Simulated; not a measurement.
# Ce2F2Zn2Sb2Sr4Cu2Br2O4, PBE: a self-consistent calculation at fixed positions

Program: an electronic-structure code (development build), plane waves with its own PAW datasets. The cell is a stack of two films. It was generated, and needn't be a real material.

## Input

Lengths are in Å, energies in eV and positions fractional. Keys for the starting density, mixing and convergence are left out.

```yaml
crystal:
  lattice:
    - [9.748505, 0.018985, -0.031902]
    - [0.008208, 4.209468, -0.027066]
    - [-0.039454, -0.077431, 12.195305]
  atoms:
    - { symbol: Ce, position: [0.808855, 0.087393, 0.090971], spin: 1.0 }
    - { symbol: Ce, position: [0.115978, 0.618883, 0.283599], spin: 1.0 }
    - { symbol: F, position: [0.96857, 0.098065, 0.285454] }
    - { symbol: F, position: [0.996232, 0.594677, 0.085621] }
    - { symbol: Zn, position: [0.49054, 0.067175, 0.275899] }
    - { symbol: Zn, position: [0.478417, 0.592949, 0.08005] }
    - { symbol: Sb, position: [0.622571, 0.601766, 0.271209] }
    - { symbol: Sb, position: [0.309096, 0.098843, 0.10556] }
    - { symbol: Sr, position: [0.16578, 0.324443, 0.641082] }
    - { symbol: Sr, position: [0.060742, 0.856214, 0.910693] }
    - { symbol: Sr, position: [0.684418, 0.884292, 0.64353] }
    - { symbol: Sr, position: [0.602048, 0.387672, 0.905425] }
    - { symbol: Cu, position: [0.471518, 0.394924, 0.491635], spin: 1.0 }
    - { symbol: Cu, position: [0.373001, 0.830578, 0.766274], spin: 1.0 }
    - { symbol: Br, position: [0.962272, 0.863462, 0.487943] }
    - { symbol: Br, position: [0.876697, 0.335604, 0.778873] }
    - { symbol: O, position: [0.295238, 0.313358, 0.455773] }
    - { symbol: O, position: [0.208977, 0.867133, 0.74706] }
    - { symbol: O, position: [0.661292, 0.357444, 0.522474] }
    - { symbol: O, position: [0.562951, 0.873971, 0.806742] }
kpoints:
  mp_grid: { grid: [2, 4, 2], shift: [0.5, 0.0, 0.0] }
magnetization:
  spin_polarized: true
scf:
  occupations: { method: fermi_dirac }
hamiltonian:
  pseudopotentials: { kind: paw }
  xc: pbe
basis:
  ecutwfc: 420
```

## Result

- Free energy: -69649.9850 eV per cell, -3482.4993 eV per atom (its zero depends on the PAW datasets)
- Energy extrapolated to zero smearing: -69649.6984 eV per cell
- Valence electrons: 208
- k-points at the start of the run: 8
- Spin: collinear

Electrons near each atom are the smooth valence density's integral over a sphere (radii in Å: Ce 1.40, F 0.96, Zn 1.40, Sb 1.40, Sr 1.40, Cu 1.40, Br 1.40, O 0.95). The spheres may overlap, only waves up to 11 Å⁻¹ are summed, and the values aren't ionic charges. The spin moments are the program's own, from other spheres that don't overlap.

| Atom | Electrons | Spin moment, μB |
|---|---|---|
| Ce 1 | 9.31 | 1.44 |
| Ce 2 | 9.16 | 1.13 |
| F 3 | 6.66 | 0.00 |
| F 4 | 6.67 | 0.01 |
| Zn 5 | 11.34 | 0.00 |
| Zn 6 | 11.31 | 0.01 |
| Sb 7 | 13.23 | 0.01 |
| Sb 8 | 13.18 | -0.01 |
| Sr 9 | 8.03 | 0.00 |
| Sr 10 | 8.03 | 0.03 |
| Sr 11 | 8.07 | 0.00 |
| Sr 12 | 8.17 | 0.03 |
| Cu 13 | 18.93 | 0.00 |
| Cu 14 | 19.54 | 0.00 |
| Br 15 | 6.08 | 0.00 |
| Br 16 | 6.13 | 0.03 |
| O 17 | 5.53 | -0.01 |
| O 18 | 5.80 | 0.00 |
| O 19 | 5.52 | 0.01 |
| O 20 | 5.65 | 0.01 |

Long-wave Fourier components of the smooth valence density, as its integral over the cell times exp(-iG·r), in electrons:

| h k l | d, Å | Re | Im |
|---|---|---|---|
| 0 0 1 | 12.194 | 1.25 | -8.50 |
| 1 0 0 | 9.748 | -39.6 | -13.1 |
| 1 0 -1 | 7.638 | 1.19 | 0.86 |
| 1 0 1 | 7.590 | 18.1 | 0.08 |
| 0 0 2 | 6.097 | -16.8 | -10.3 |
| 1 0 -2 | 5.184 | 3.25 | 8.10 |
| 1 0 2 | 5.154 | -2.70 | 5.36 |
| 2 0 0 | 4.874 | 29.5 | -0.89 |
| 2 0 -1 | 4.536 | 2.94 | 28.6 |
| 2 0 1 | 4.516 | -6.43 | -12.2 |
| 0 1 0 | 4.209 | 0.33 | 4.60 |
| 0 0 3 | 4.065 | -19.6 | -18.3 |
| 0 1 -1 | 3.995 | 31.1 | 6.52 |
| 0 1 1 | 3.963 | -1.26 | 30.2 |

This state isn't known to be the ground state. An open f shell has many self-consistent states, and a run often ends in a higher one.
